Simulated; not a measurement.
# CsZn4As3Mg, r2SCAN: a self-consistent calculation at fixed positions

Program: an electronic-structure code (development build), plane waves with its own PAW datasets. The cell is a crystal's, with a point defect. It was generated, and needn't be a real material.

## Input

Lengths are in Å, energies in eV and positions fractional. Keys for the starting density, mixing and convergence are left out.

```yaml
crystal:
  lattice:
    - [4.302336, 0.006065, 0.005707]
    - [0.006065, 4.297737, 0.004587]
    - [0.014437, 0.011604, 10.870653]
  atoms:
    - { symbol: Cs, position: [0.97767, 0.009077, 0.499265] }
    - { symbol: Zn, position: [0.983486, 0.506586, 0.14881] }
    - { symbol: Zn, position: [0.515572, 0.993392, 0.167471] }
    - { symbol: Zn, position: [0.008892, 0.528577, 0.822683] }
    - { symbol: Zn, position: [0.466189, 0.016953, 0.851076] }
    - { symbol: As, position: [0.474755, 0.475684, 0.276522] }
    - { symbol: As, position: [0.471657, 0.521941, 0.724511] }
    - { symbol: As, position: [0.004115, 0.9529, 0.999299] }
    - { symbol: Mg, position: [0.569989, 0.478332, 0.019049] }
kpoints:
  mp_grid: { grid: [4, 4, 2], shift: [0.5, 0.5, 0.0] }
magnetization:
  spin_polarized: false
scf:
  occupations: { method: fermi_dirac, width: 0.01 }
  lower_state_search: "off"
hamiltonian:
  pseudopotentials: { kind: paw }
  xc: r2scan
basis:
  ecutwfc: 500
```

## Result

- Free energy: -35509.2676 eV per cell, -3945.4742 eV per atom (its zero depends on the PAW datasets)
- Energy extrapolated to zero smearing: -35509.2649 eV per cell
- Valence electrons: 112
- k-points at the start of the run: 16
- Spin: not polarised

Electrons near each atom are the smooth valence density's integral over a sphere (radii in Å: Cs 1.40, Zn 1.40, As 1.40, Mg 1.40). The spheres may overlap, only waves up to 11 Å⁻¹ are summed, and the values aren't ionic charges.

| Atom | Electrons |
|---|---|
| Cs 1 | 6.66 |
| Zn 2 | 11.46 |
| Zn 3 | 11.37 |
| Zn 4 | 11.40 |
| Zn 5 | 11.31 |
| As 6 | 14.19 |
| As 7 | 14.25 |
| As 8 | 14.19 |
| Mg 9 | 9.18 |

Long-wave Fourier components of the smooth valence density, as its integral over the cell times exp(-iG·r), in electrons:

| h k l | d, Å | Re | Im |
|---|---|---|---|
| 0 0 1 | 10.871 | 35.8 | -0.77 |
| 0 0 2 | 5.435 | -15.2 | -2.50 |
| 1 0 0 | 4.302 | -14.1 | -0.83 |
| 0 1 0 | 4.298 | -15.5 | 3.47 |
| 1 0 1 | 4.004 | 7.90 | 5.28 |
| 0 1 1 | 4.000 | -0.31 | 2.80 |
| 1 0 -1 | 3.997 | -0.87 | 0.15 |
| 0 1 -1 | 3.994 | 6.88 | 3.71 |
| 0 0 3 | 3.623 | -10.6 | -4.47 |
| 1 0 2 | 3.378 | 31.8 | 6.42 |
| 0 1 2 | 3.375 | 29.2 | 5.30 |
| 1 0 -2 | 3.369 | 22.6 | 7.48 |
| 0 1 -2 | 3.368 | 26.9 | -3.04 |
| 1 1 0 | 3.045 | 5.82 | 5.39 |

This state isn't known to be the ground state.
